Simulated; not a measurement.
# Ge2Zr2F12, PBE: a self-consistent calculation at fixed positions

Program: an electronic-structure code (development build), plane waves with its own PAW datasets. The cell is a known structure type with other elements put in, then strained and with its atoms displaced. It was generated, and needn't be a real material.

## Input

Lengths are in Å, energies in eV and positions fractional. Keys for the starting density, mixing and convergence are left out.

```yaml
crystal:
  lattice:
    - [6.562721, 0.046609, 0.071633]
    - [0.037011, 5.080441, -0.04044]
    - [-2.780455, -0.069352, 6.096313]
  atoms:
    - { symbol: Ge, position: [0.747857, 0.035912, 0.246337] }
    - { symbol: Ge, position: [0.250021, 0.963673, 0.756717] }
    - { symbol: Zr, position: [0.749815, 0.482177, 0.756377] }
    - { symbol: Zr, position: [0.259799, 0.515179, 0.24928] }
    - { symbol: F, position: [0.673929, 0.214298, 0.914125] }
    - { symbol: F, position: [0.819029, 0.203267, 0.577311] }
    - { symbol: F, position: [0.323264, 0.800171, 0.08504] }
    - { symbol: F, position: [0.184787, 0.793332, 0.418939] }
    - { symbol: F, position: [0.916933, 0.690658, 0.032043] }
    - { symbol: F, position: [0.577384, 0.686947, 0.469355] }
    - { symbol: F, position: [0.076937, 0.318169, 0.957073] }
    - { symbol: F, position: [0.419077, 0.314135, 0.531602] }
    - { symbol: F, position: [0.520038, 0.6878, 0.81502] }
    - { symbol: F, position: [0.996826, 0.684066, 0.6916] }
    - { symbol: F, position: [0.490779, 0.317011, 0.190796] }
    - { symbol: F, position: [0.012002, 0.316554, 0.310495] }
kpoints:
  mp_grid: { grid: [3, 4, 3], shift: [0.0, 0.0, 0.0] }
magnetization:
  spin_polarized: false
scf:
  occupations: { method: methfessel_paxton, width: 0.0125 }
  lower_state_search: "off"
hamiltonian:
  pseudopotentials: { kind: paw }
  xc: pbe
basis:
  ecutwfc: 420
```

## Result

- Free energy: -26672.9515 eV per cell, -1667.0595 eV per atom (its zero depends on the PAW datasets)
- Energy extrapolated to zero smearing: -26672.9515 eV per cell
- Valence electrons: 136
- k-points at the start of the run: 19
- Spin: not polarised

Electrons near each atom are the smooth valence density's integral over a sphere (radii in Å: Ge 1.40, Zr 1.40, F 0.96). The spheres may overlap, only waves up to 11 Å⁻¹ are summed, and the values aren't ionic charges.

| Atom | Electrons |
|---|---|
| Ge 1 | 12.34 |
| Ge 2 | 12.35 |
| Zr 3 | 10.64 |
| Zr 4 | 10.58 |
| F 5 | 6.76 |
| F 6 | 6.75 |
| F 7 | 6.75 |
| F 8 | 6.75 |
| F 9 | 6.77 |
| F 10 | 6.77 |
| F 11 | 6.77 |
| F 12 | 6.77 |
| F 13 | 6.76 |
| F 14 | 6.73 |
| F 15 | 6.77 |
| F 16 | 6.72 |

Long-wave Fourier components of the smooth valence density, as its integral over the cell times exp(-iG·r), in electrons:

| h k l | d, Å | Re | Im |
|---|---|---|---|
| 0 0 1 | 6.126 | 0.99 | 0.32 |
| 1 0 0 | 6.001 | -1.28 | 0.07 |
| 1 0 -1 | 5.556 | 7.97 | -0.45 |
| 0 1 0 | 5.080 | -8.04 | 0.03 |
| 0 1 -1 | 3.942 | 7.67 | 0.72 |
| 1 1 0 | 3.889 | 15.1 | -0.33 |
| 0 1 1 | 3.879 | -7.29 | 0.14 |
| 1 -1 0 | 3.865 | -14.8 | -0.22 |
| 1 1 -1 | 3.788 | -38.7 | -0.11 |
| 1 -1 -1 | 3.711 | -37.8 | -0.98 |
| 1 0 1 | 3.617 | -0.09 | 1.66 |
| 1 0 -2 | 3.328 | -0.63 | -0.06 |
| 2 0 -1 | 3.267 | -2.58 | -0.55 |
| 0 0 2 | 3.063 | -15.5 | 1.98 |

This state isn't known to be the ground state.
